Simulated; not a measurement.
# Pt8H, r2SCAN: a self-consistent calculation at fixed positions

Program: an electronic-structure code (development build), plane waves with its own PAW datasets. The cell is a known structure type with other elements put in, then strained and with its atoms displaced. It was generated, and needn't be a real material.

## Input

Lengths are in Å, energies in eV and positions fractional. Keys for the starting density, mixing and convergence are left out.

```yaml
crystal:
  lattice:
    - [0.044275, 0.0934, 3.960437]
    - [4.050293, -4.127764, 1.927828]
    - [4.000528, 4.122273, -1.833393]
  atoms:
    - { symbol: Pt, position: [0.365504, 0.996449, 0.705058] }
    - { symbol: Pt, position: [0.379556, 0.313558, 0.011989] }
    - { symbol: Pt, position: [0.635257, 0.975078, 0.344172] }
    - { symbol: Pt, position: [0.649359, 0.652289, 0.99155] }
    - { symbol: H, position: [0.078916, 0.989931, 0.004247] }
    - { symbol: Pt, position: [0.973698, 0.33088, 0.308292] }
    - { symbol: Pt, position: [0.324186, 0.673588, 0.306668] }
    - { symbol: Pt, position: [0.028713, 0.686388, 0.668172] }
    - { symbol: Pt, position: [0.69697, 0.318304, 0.639738] }
kpoints:
  mp_grid: { grid: [5, 3, 3], shift: [0.5, 0.5, 0.0] }
magnetization:
  spin_polarized: false
scf:
  occupations: { method: cold, width: 0.0702 }
  lower_state_search: "off"
hamiltonian:
  pseudopotentials: { kind: paw }
  xc: r2scan
basis:
  ecutwfc: 500
```

## Result

- Free energy: -100306.7576 eV per cell, -11145.1953 eV per atom (its zero depends on the PAW datasets)
- Energy extrapolated to zero smearing: -100306.7572 eV per cell
- Valence electrons: 145
- k-points at the start of the run: 23
- Spin: not polarised

Electrons near each atom are the smooth valence density's integral over a sphere (radii in Å: Pt 1.40, H 0.66). The spheres may overlap, only waves up to 11 Å⁻¹ are summed, and the values aren't ionic charges.

| Atom | Electrons |
|---|---|
| Pt 1 | 17.12 |
| Pt 2 | 17.14 |
| Pt 3 | 17.17 |
| Pt 4 | 17.18 |
| H 5 | 0.41 |
| Pt 6 | 17.11 |
| Pt 7 | 17.17 |
| Pt 8 | 17.07 |
| Pt 9 | 17.06 |

Long-wave Fourier components of the smooth valence density, as its integral over the cell times exp(-iG·r), in electrons:

| h k l | d, Å | Re | Im |
|---|---|---|---|
| 0 1 0 | 5.797 | -10.5 | 1.59 |
| 0 0 1 | 5.784 | -9.67 | -1.91 |
| 0 1 -1 | 4.168 | -11.7 | -5.83 |
| 0 1 1 | 4.025 | -13.9 | 4.10 |
| 1 0 0 | 3.642 | -17.7 | 1.73 |
| 1 1 0 | 3.583 | -7.37 | -2.54 |
| 1 0 -1 | 3.519 | -14.5 | -5.15 |
| 1 1 -1 | 3.510 | -6.22 | -3.01 |
| 0 2 0 | 2.898 | -15.5 | 2.16 |
| 0 0 2 | 2.892 | -14.5 | -1.85 |
| 1 0 1 | 2.776 | -12.0 | -3.40 |
| 1 -1 0 | 2.748 | -17.3 | -2.32 |
| 1 1 1 | 2.728 | -10.2 | -2.81 |
| 1 2 0 | 2.674 | -18.6 | 1.41 |

This state isn't known to be the ground state.
